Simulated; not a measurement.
# La, a composed functional: a self-consistent calculation at fixed positions

Program: an electronic-structure code (development build), plane waves with its own PAW datasets. The cell is a known structure type with other elements put in, at an estimated volume. It was generated, and needn't be a real material.

## Input

Lengths are in Å, energies in eV and positions fractional. Keys for the starting density, mixing and convergence are left out.

```yaml
crystal:
  lattice:
    - [0.0, 2.63671, 2.63671]
    - [2.63671, 0.0, 2.63671]
    - [2.63671, 2.63671, 0.0]
  atoms:
    - { symbol: La, position: [0.0, 0.0, 0.0] }
kpoints:
  mp_grid: { grid: [6, 6, 6], shift: [0.0, 0.0, 0.0] }
magnetization:
  spin_polarized: false
scf:
  occupations: { method: methfessel_paxton, width: 0.178 }
  lower_state_search: "off"
hamiltonian:
  pseudopotentials: { kind: paw }
  xc: { exchange: { pbe: 0.64, b88: 0.36 }, correlation: pbe }
basis:
  ecutwfc: 420
```

## Result

- Free energy: -6258.8967 eV per cell, -6258.8967 eV per atom (its zero depends on the PAW datasets)
- Energy extrapolated to zero smearing: -6258.8977 eV per cell
- Valence electrons: 11
- k-points at the start of the run: 16
- Spin: not polarised

Electrons near each atom are the smooth valence density's integral over a sphere (radii in Å: La 1.40). The spheres may overlap, only waves up to 11 Å⁻¹ are summed, and the values aren't ionic charges.

| Atom | Electrons |
|---|---|
| La 1 | 8.28 |

Long-wave Fourier components of the smooth valence density, as its integral over the cell times exp(-iG·r), in electrons:

| h k l | d, Å | Re | Im |
|---|---|---|---|
| 0 0 1 | 3.045 | 4.05 | 0.00 |
| 0 1 0 | 3.045 | 4.05 | 0.00 |
| 1 0 0 | 3.045 | 4.05 | 0.00 |
| 1 1 1 | 3.045 | 4.05 | 0.00 |
| 0 1 1 | 2.637 | 3.08 | 0.00 |
| 1 0 1 | 2.637 | 3.08 | 0.00 |
| 1 1 0 | 2.637 | 3.08 | 0.00 |
| 0 1 -1 | 1.864 | 1.07 | 0.00 |
| 1 0 -1 | 1.864 | 1.07 | 0.00 |
| 1 1 2 | 1.864 | 1.07 | 0.00 |
| 1 -1 0 | 1.864 | 1.07 | 0.00 |
| 1 2 1 | 1.864 | 1.07 | 0.00 |
| 2 1 1 | 1.864 | 1.07 | 0.00 |
| 1 1 -1 | 1.590 | 0.29 | 0.00 |

This state isn't known to be the ground state.
